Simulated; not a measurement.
# Ga8Pt8Mn8, a composed functional: a self-consistent calculation at fixed positions

Program: an electronic-structure code (development build), plane waves with its own PAW datasets. The cell is a crystal's, with a point defect. It was generated, and needn't be a real material.

## Input

Lengths are in Å, energies in eV and positions fractional. Keys for the starting density, mixing and convergence are left out.

```yaml
crystal:
  lattice:
    - [6.495875, 3.674248, -0.112364]
    - [-4.434085, 7.527767, 0.024883]
    - [-0.080397, -0.027909, 5.665857]
  atoms:
    - { symbol: Ga, position: [0.163467, 0.242337, 0.744493] }
    - { symbol: Ga, position: [0.159027, 0.759622, 0.749764] }
    - { symbol: Ga, position: [0.667243, 0.00164, 0.76186] }
    - { symbol: Ga, position: [0.673833, 0.501894, 0.739608] }
    - { symbol: Ga, position: [0.343401, 0.012277, 0.254218] }
    - { symbol: Ga, position: [0.32195, 0.502478, 0.243218] }
    - { symbol: Pt, position: [0.839367, 0.249755, 0.256197] }
    - { symbol: Ga, position: [0.849974, 0.744244, 0.252231] }
    - { symbol: Pt, position: [0.170569, 0.253903, 0.260569] }
    - { symbol: Pt, position: [0.17752, 0.752423, 0.240739] }
    - { symbol: Pt, position: [0.660785, 0.002367, 0.247356] }
    - { symbol: Pt, position: [0.656876, 0.484593, 0.248472] }
    - { symbol: Pt, position: [0.337342, 0.001376, 0.758897] }
    - { symbol: Ga, position: [0.335861, 0.504005, 0.740688] }
    - { symbol: Pt, position: [0.81125, 0.240224, 0.756753] }
    - { symbol: Pt, position: [0.831553, 0.750137, 0.750248] }
    - { symbol: Mn, position: [0.997096, 0.003423, 0.992748] }
    - { symbol: Mn, position: [0.004626, 0.500118, 0.989348] }
    - { symbol: Mn, position: [0.504823, 0.249224, 0.002496] }
    - { symbol: Mn, position: [0.509472, 0.750617, 0.996511] }
    - { symbol: Mn, position: [0.987721, 0.013879, 0.477598] }
    - { symbol: Mn, position: [0.989672, 0.493835, 0.502554] }
    - { symbol: Mn, position: [0.507395, 0.246803, 0.504446] }
    - { symbol: Mn, position: [0.509843, 0.751463, 0.505259] }
kpoints:
  mp_grid: { grid: [3, 2, 3], shift: [0.0, 0.5, 0.0] }
magnetization:
  spin_polarized: false
scf:
  occupations: { method: fermi_dirac }
  lower_state_search: "off"
hamiltonian:
  pseudopotentials: { kind: paw }
  xc: { exchange: { rpw86: 0.25, b88: 0.75 }, correlation: pbesol }
basis:
  ecutwfc: 420
```

## Result

- Free energy: -162447.8809 eV per cell, -6768.6617 eV per atom (its zero depends on the PAW datasets)
- Energy extrapolated to zero smearing: -162447.0749 eV per cell
- Valence electrons: 368
- k-points at the start of the run: 9
- Spin: not polarised

Electrons near each atom are the smooth valence density's integral over a sphere (radii in Å: Ga 1.40, Pt 1.40, Mn 1.40). The spheres may overlap, only waves up to 11 Å⁻¹ are summed, and the values aren't ionic charges.

| Atom | Electrons |
|---|---|
| Ga 1 | 12.19 |
| Ga 2 | 12.26 |
| Ga 3 | 12.50 |
| Ga 4 | 12.30 |
| Ga 5 | 12.37 |
| Ga 6 | 12.36 |
| Pt 7 | 17.23 |
| Ga 8 | 12.18 |
| Pt 9 | 17.15 |
| Pt 10 | 17.06 |
| Pt 11 | 17.11 |
| Pt 12 | 17.10 |
| Pt 13 | 17.09 |
| Ga 14 | 12.10 |
| Pt 15 | 17.14 |
| Pt 16 | 17.11 |
| Mn 17 | 14.23 |
| Mn 18 | 14.21 |
| Mn 19 | 14.31 |
| Mn 20 | 14.20 |
| Mn 21 | 14.29 |
| Mn 22 | 14.24 |
| Mn 23 | 14.33 |
| Mn 24 | 14.21 |

Long-wave Fourier components of the smooth valence density, as the integral over the cell of the density times exp(-iG·r), in electrons:

| h k l | d, Å | Re | Im |
|---|---|---|---|
| 0 1 0 | 8.735 | 6.92 | -9.06 |
| 1 0 0 | 7.459 | 1.83 | 11.7 |
| 1 -1 0 | 5.722 | -8.78 | -1.41 |
| 0 0 1 | 5.664 | 0.37 | -7.21 |
| 1 1 0 | 5.624 | 1.75 | -2.70 |
| 0 1 1 | 4.764 | -4.38 | 7.22 |
| 0 1 -1 | 4.741 | 8.99 | -0.60 |
| 1 0 -1 | 4.577 | 3.35 | -0.34 |
| 1 0 1 | 4.448 | -4.74 | -2.98 |
| 0 2 0 | 4.368 | -6.98 | -4.15 |
| 1 -1 -1 | 4.079 | -7.99 | -2.23 |
| 1 1 -1 | 4.029 | -1.08 | 8.89 |
| 1 -1 1 | 3.974 | 3.07 | 0.30 |
| 1 1 1 | 3.954 | 3.20 | -1.83 |

This state isn't known to be the ground state. Spin polarisation was switched off, and a magnetic state may lie much lower.
